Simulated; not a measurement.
# CsCdCl3, PBE: a self-consistent calculation at fixed positions

Program: an electronic-structure code (development build), plane waves with its own PAW datasets. The cell is a known structure type with other elements put in, at an estimated volume. It was generated, and needn't be a real material.

## Input

Lengths are in Å, energies in eV and positions fractional. Keys for the starting density, mixing and convergence are left out.

```yaml
crystal:
  lattice:
    - [5.235229, 0.0, 0.0]
    - [0.0, 5.235229, 0.0]
    - [0.0, 0.0, 5.235229]
  atoms:
    - { symbol: Cs, position: [0.0, 0.0, 0.0] }
    - { symbol: Cd, position: [0.5, 0.5, 0.5] }
    - { symbol: Cl, position: [0.0, 0.5, 0.5] }
    - { symbol: Cl, position: [0.5, 0.0, 0.5] }
    - { symbol: Cl, position: [0.5, 0.5, 0.0] }
kpoints:
  mp_grid: { grid: [4, 4, 4], shift: [0.0, 0.0, 0.0] }
magnetization:
  spin_polarized: false
scf:
  occupations: { method: fermi_dirac }
  lower_state_search: "off"
hamiltonian:
  pseudopotentials: { kind: paw }
  xc: pbe
basis:
  ecutwfc: 420
```

## Result

- Free energy: -17171.1264 eV per cell, -3434.2253 eV per atom (its zero depends on the PAW datasets)
- Energy extrapolated to zero smearing: -17171.1264 eV per cell
- Valence electrons: 50
- k-points at the start of the run: 10
- Spin: not polarised

Electrons near each atom are the smooth valence density's integral over a sphere (radii in Å: Cs 1.40, Cd 1.40, Cl 1.28). The spheres may overlap, only waves up to 11 Å⁻¹ are summed, and the values aren't ionic charges.

| Atom | Electrons |
|---|---|
| Cs 1 | 6.68 |
| Cd 2 | 18.59 |
| Cl 3 | 6.23 |
| Cl 4 | 6.23 |
| Cl 5 | 6.23 |

Long-wave Fourier components of the smooth valence density, as its integral over the cell times exp(-iG·r), in electrons:

| h k l | d, Å | Re | Im |
|---|---|---|---|
| 0 0 1 | 5.235 | -16.7 | 0.00 |
| 0 1 0 | 5.235 | -16.7 | 0.00 |
| 1 0 0 | 5.235 | -16.7 | 0.00 |
| 0 1 1 | 3.702 | 14.7 | 0.00 |
| 0 1 -1 | 3.702 | 14.7 | 0.00 |
| 1 0 1 | 3.702 | 14.7 | 0.00 |
| 1 0 -1 | 3.702 | 14.7 | 0.00 |
| 1 1 0 | 3.702 | 14.7 | 0.00 |
| 1 -1 0 | 3.702 | 14.7 | 0.00 |
| 1 1 1 | 3.023 | 0.26 | 0.00 |
| 1 1 -1 | 3.023 | 0.26 | 0.00 |
| 1 -1 1 | 3.023 | 0.26 | 0.00 |
| 1 -1 -1 | 3.023 | 0.26 | 0.00 |
| 0 0 2 | 2.618 | 22.8 | 0.00 |

This state isn't known to be the ground state.
